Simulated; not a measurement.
# HgPb, LDA: a self-consistent calculation at fixed positions

Program: an electronic-structure code (development build), plane waves with its own PAW datasets. The cell is a known structure type with other elements put in, then strained and with its atoms displaced. It was generated, and needn't be a real material.

## Input

Lengths are in Å, energies in eV and positions fractional. Keys for the starting density, mixing and convergence are left out.

```yaml
crystal:
  lattice:
    - [1.82677, 3.106549, 0.047335]
    - [-2.007697, 3.211007, 0.118083]
    - [-0.025871, -1.989516, 4.543477]
  atoms:
    - { symbol: Hg, position: [0.036944, 0.949356, 0.970054] }
    - { symbol: Pb, position: [0.552109, 0.490253, 0.484918] }
kpoints:
  mp_grid: { grid: [6, 5, 4], shift: [0.0, 0.5, 0.5] }
magnetization:
  spin_polarized: true
scf:
  occupations: { method: fermi_dirac, width: 0.0224 }
hamiltonian:
  pseudopotentials: { kind: paw }
  xc: lda
basis:
  ecutwfc: 420
```

## Result

- Free energy: -25124.6762 eV per cell, -12562.3381 eV per atom (its zero depends on the PAW datasets)
- Energy extrapolated to zero smearing: -25124.6753 eV per cell
- Valence electrons: 34
- k-points at the start of the run: 60
- Spin: collinear, with every site's spin moment under 0.01 μB

Electrons near each atom are the smooth valence density's integral over a sphere (radii in Å: Hg 1.40, Pb 1.40). The spheres may overlap, only waves up to 11 Å⁻¹ are summed, and the values aren't ionic charges.

| Atom | Electrons |
|---|---|
| Hg 1 | 18.57 |
| Pb 2 | 11.97 |

Long-wave Fourier components of the smooth valence density, as its integral over the cell times exp(-iG·r), in electrons:

| h k l | d, Å | Re | Im |
|---|---|---|---|
| 0 0 1 | 4.592 | 5.56 | 2.03 |
| 0 1 0 | 3.303 | 4.61 | 3.71 |
| 1 0 0 | 3.111 | 5.20 | -0.47 |
| 1 1 -1 | 3.040 | 5.50 | 1.38 |
| 0 1 -1 | 2.950 | 19.5 | 1.35 |
| 1 1 0 | 2.922 | 19.1 | -0.85 |
| 1 0 -1 | 2.903 | 17.6 | -7.91 |
| 0 1 1 | 2.475 | 14.9 | 5.93 |
| 1 0 1 | 2.338 | 14.9 | -1.68 |
| 0 0 2 | 2.296 | 13.9 | 4.46 |
| 1 1 -2 | 2.269 | 13.6 | -4.96 |
| 1 1 1 | 2.128 | 3.51 | 3.11 |
| 1 0 -2 | 2.091 | 2.78 | -2.46 |
| 0 1 -2 | 2.072 | 3.65 | 0.09 |

This state isn't known to be the ground state.
